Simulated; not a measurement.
# O3PbTi, r2SCAN with spin-orbit coupling: a self-consistent calculation at fixed positions

Program: an electronic-structure code (development build), plane waves with its own PAW datasets. The cell is strained, with displaced atoms. It was generated, and needn't be a real material.

## Input

Lengths are in Å, energies in eV and positions fractional. Keys for the starting density, mixing and convergence are left out.

```yaml
crystal:
  lattice:
    - [3.99458218, 0.02858786, 0.03387762]
    - [0.02858786, 3.86298553, 0.03997828]
    - [0.03588135, 0.04234284, 4.11049961]
  atoms:
    - { symbol: O, position: [0.49465675, 0.99458827, 0.60768287] }
    - { symbol: O, position: [0.00112335, 0.49603021, 0.60449175] }
    - { symbol: O, position: [0.49120564, 0.48982082, 0.14747779] }
    - { symbol: Pb, position: [0.99956738, 0.00548378, 0.99786217] }
    - { symbol: Ti, position: [0.498997, 0.49892001, 0.52659845], spin: 1, spin_axis: [0.00873, 0.0103, 0.99991] }
kpoints:
  mp_grid: { grid: [5, 5, 5], shift: [0.5, 0.5, 0.5] }
magnetization:
  noncollinear: true
  spin_orbit: true
scf:
  occupations: { method: fermi_dirac }
hamiltonian:
  pseudopotentials: { kind: paw_fr }
  xc: r2scan
basis:
  ecutwfc: 500
```

## Result

- Free energy: -16100.6177 eV per cell, -3220.1235 eV per atom (its zero depends on the PAW datasets)
- Energy extrapolated to zero smearing: -16100.6177 eV per cell
- Valence electrons: 44
- k-points at the start of the run: 125
- Spin: spinor wavefunctions, with every site's spin moment under 0.01 μB

Electrons near each atom are the smooth valence density's integral over a sphere (radii in Å: O 0.95, Pb 1.40, Ti 1.40). The spheres may overlap, only waves up to 11 Å⁻¹ are summed, and the values aren't ionic charges.

| Atom | Electrons |
|---|---|
| O 1 | 5.75 |
| O 2 | 5.72 |
| O 3 | 5.92 |
| Pb 4 | 11.82 |
| Ti 5 | 12.80 |

Long-wave Fourier components of the smooth valence density, as the integral over the cell of the density times exp(-iG·r), in electrons:

| h k l | d, Å | Re | Im |
|---|---|---|---|
| 0 0 1 | 4.109 | -4.19 | 3.83 |
| 1 0 0 | 3.994 | -4.33 | -0.52 |
| 0 1 0 | 3.862 | -4.33 | -0.64 |
| 1 0 1 | 2.889 | 11.3 | 2.43 |
| 0 1 1 | 2.844 | 11.0 | 2.10 |
| 1 0 -1 | 2.840 | 11.3 | -2.27 |
| 1 1 0 | 2.796 | 9.34 | 0.02 |
| 0 1 -1 | 2.786 | 11.3 | -2.81 |
| 1 -1 0 | 2.757 | 9.23 | 0.35 |
| 1 1 1 | 2.341 | 8.40 | -6.29 |
| 1 -1 -1 | 2.292 | 7.74 | 6.52 |
| 1 -1 1 | 2.286 | 7.50 | -6.32 |
| 1 1 -1 | 2.284 | 7.04 | 6.64 |
| 0 0 2 | 2.055 | 9.69 | -10.7 |

This state isn't known to be the ground state.
